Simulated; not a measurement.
# Cs2La2Zn2Te6, r2SCAN: a self-consistent calculation at fixed positions

Program: an electronic-structure code (development build), plane waves with its own PAW datasets. The cell is a slab in vacuum. It was generated, and needn't be a real material.

## Input

Lengths are in Å, energies in eV and positions fractional. Keys for the starting density, mixing and convergence are left out.

```yaml
crystal:
  lattice:
    - [4.513117, 0.0, 0.0]
    - [-0.494817, 11.938751, 0.0]
    - [0.0, 0.0, 19.604096]
  atoms:
    - { symbol: Cs, position: [0.865092, 0.758177, 0.279714] }
    - { symbol: Cs, position: [0.372735, 0.239036, 0.267926] }
    - { symbol: La, position: [0.925528, 0.986773, 0.07764] }
    - { symbol: La, position: [0.937287, 0.508508, 0.074398] }
    - { symbol: Zn, position: [0.426803, 0.750593, 0.10951] }
    - { symbol: Zn, position: [0.352513, 0.266921, 0.040826] }
    - { symbol: Te, position: [0.395553, 0.908654, 0.182789] }
    - { symbol: Te, position: [0.864011, 0.437873, 0.376482] }
    - { symbol: Te, position: [0.842098, 0.051042, 0.381439] }
    - { symbol: Te, position: [0.355149, 0.543891, 0.194929] }
    - { symbol: Te, position: [0.948771, 0.74905, 0.025014] }
    - { symbol: Te, position: [0.886797, 0.256435, 0.125426] }
kpoints:
  mp_grid: { grid: [4, 2, 1], shift: [0.0, 0.0, 0.0] }
magnetization:
  spin_polarized: false
scf:
  occupations: { method: methfessel_paxton, width: 0.0228 }
  lower_state_search: "off"
hamiltonian:
  pseudopotentials: { kind: paw }
  xc: r2scan
basis:
  ecutwfc: 500
```

## Result

- Free energy: -72526.8394 eV per cell, -6043.9033 eV per atom (its zero depends on the PAW datasets)
- Energy extrapolated to zero smearing: -72526.8393 eV per cell
- Valence electrons: 160
- k-points at the start of the run: 6
- Spin: not polarised

Electrons near each atom are the smooth valence density's integral over a sphere (radii in Å: Cs 1.40, La 1.40, Zn 1.40, Te 1.40). The spheres may overlap, only waves up to 11 Å⁻¹ are summed, and the values aren't ionic charges.

| Atom | Electrons |
|---|---|
| Cs 1 | 6.70 |
| Cs 2 | 6.70 |
| La 3 | 8.14 |
| La 4 | 8.14 |
| Zn 5 | 11.28 |
| Zn 6 | 10.98 |
| Te 7 | 14.29 |
| Te 8 | 13.89 |
| Te 9 | 13.90 |
| Te 10 | 14.10 |
| Te 11 | 14.24 |
| Te 12 | 14.21 |

Long-wave Fourier components of the smooth valence density, as the integral over the cell of the density times exp(-iG·r), in electrons:

| h k l | d, Å | Re | Im |
|---|---|---|---|
| 0 0 1 | 19.604 | 52.3 | -102 |
| 0 1 0 | 11.939 | -2.53 | 3.04 |
| 0 1 1 | 10.197 | -1.75 | 17.0 |
| 0 1 -1 | 10.197 | -2.88 | 13.3 |
| 0 0 2 | 9.802 | 2.47 | -38.7 |
| 0 1 2 | 7.576 | 15.3 | -0.04 |
| 0 1 -2 | 7.576 | -12.9 | -2.78 |
| 0 0 3 | 6.535 | 5.85 | -47.9 |
| 0 2 0 | 5.969 | -7.72 | 10.4 |
| 0 1 3 | 5.732 | -11.8 | -8.49 |
| 0 1 -3 | 5.732 | 9.88 | -3.62 |
| 0 2 1 | 5.710 | -27.7 | 1.30 |
| 0 2 -1 | 5.710 | -41.9 | 8.99 |
| 0 2 2 | 5.098 | -9.62 | 24.9 |

This state isn't known to be the ground state.
